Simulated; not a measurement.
# HoPb, r2SCAN: a self-consistent calculation at fixed positions

Program: an electronic-structure code (development build), plane waves with its own PAW datasets. The cell is a known structure type with other elements put in, at an estimated volume. It was generated, and needn't be a real material.

## Input

Lengths are in Å, energies in eV and positions fractional. Keys for the starting density, mixing and convergence are left out.

```yaml
crystal:
  lattice:
    - [0.0, 3.051991, 3.051991]
    - [3.051991, 0.0, 3.051991]
    - [3.051991, 3.051991, 0.0]
  atoms:
    - { symbol: Ho, position: [0.0, 0.0, 0.0] }
    - { symbol: Pb, position: [0.5, 0.5, 0.5] }
kpoints:
  mp_grid: { grid: [5, 5, 5], shift: [0.0, 0.0, 0.0] }
magnetization:
  spin_polarized: false
scf:
  occupations: { method: fermi_dirac, width: 0.0517 }
  lower_state_search: "off"
hamiltonian:
  pseudopotentials: { kind: paw }
  xc: r2scan
basis:
  ecutwfc: 500
```

## Result

- Free energy: -23249.1223 eV per cell, -11624.5611 eV per atom (its zero depends on the PAW datasets)
- Energy extrapolated to zero smearing: -23249.0508 eV per cell
- Valence electrons: 35
- k-points at the start of the run: 10
- Spin: not polarised

Electrons near each atom are the smooth valence density's integral over a sphere (radii in Å: Ho 1.40, Pb 1.40). The spheres may overlap, only waves up to 11 Å⁻¹ are summed, and the values aren't ionic charges.

| Atom | Electrons |
|---|---|
| Ho 1 | 18.93 |
| Pb 2 | 12.30 |

Long-wave Fourier components of the smooth valence density, as its integral over the cell times exp(-iG·r), in electrons:

| h k l | d, Å | Re | Im |
|---|---|---|---|
| 0 0 1 | 3.524 | 6.16 | 0.00 |
| 0 1 0 | 3.524 | 6.16 | 0.00 |
| 1 0 0 | 3.524 | 6.16 | 0.00 |
| 1 1 1 | 3.524 | 6.16 | 0.00 |
| 0 1 1 | 3.052 | 21.3 | 0.00 |
| 1 0 1 | 3.052 | 21.3 | 0.00 |
| 1 1 0 | 3.052 | 21.3 | 0.00 |
| 0 1 -1 | 2.158 | 15.1 | 0.00 |
| 1 0 -1 | 2.158 | 15.1 | 0.00 |
| 1 1 2 | 2.158 | 15.1 | 0.00 |
| 1 -1 0 | 2.158 | 15.1 | 0.00 |
| 1 2 1 | 2.158 | 15.1 | 0.00 |
| 2 1 1 | 2.158 | 15.1 | 0.00 |
| 0 1 2 | 1.840 | 4.90 | 0.00 |

A later search on this cell and these settings reached a state 111 meV per atom lower, so the state above isn't the ground state.
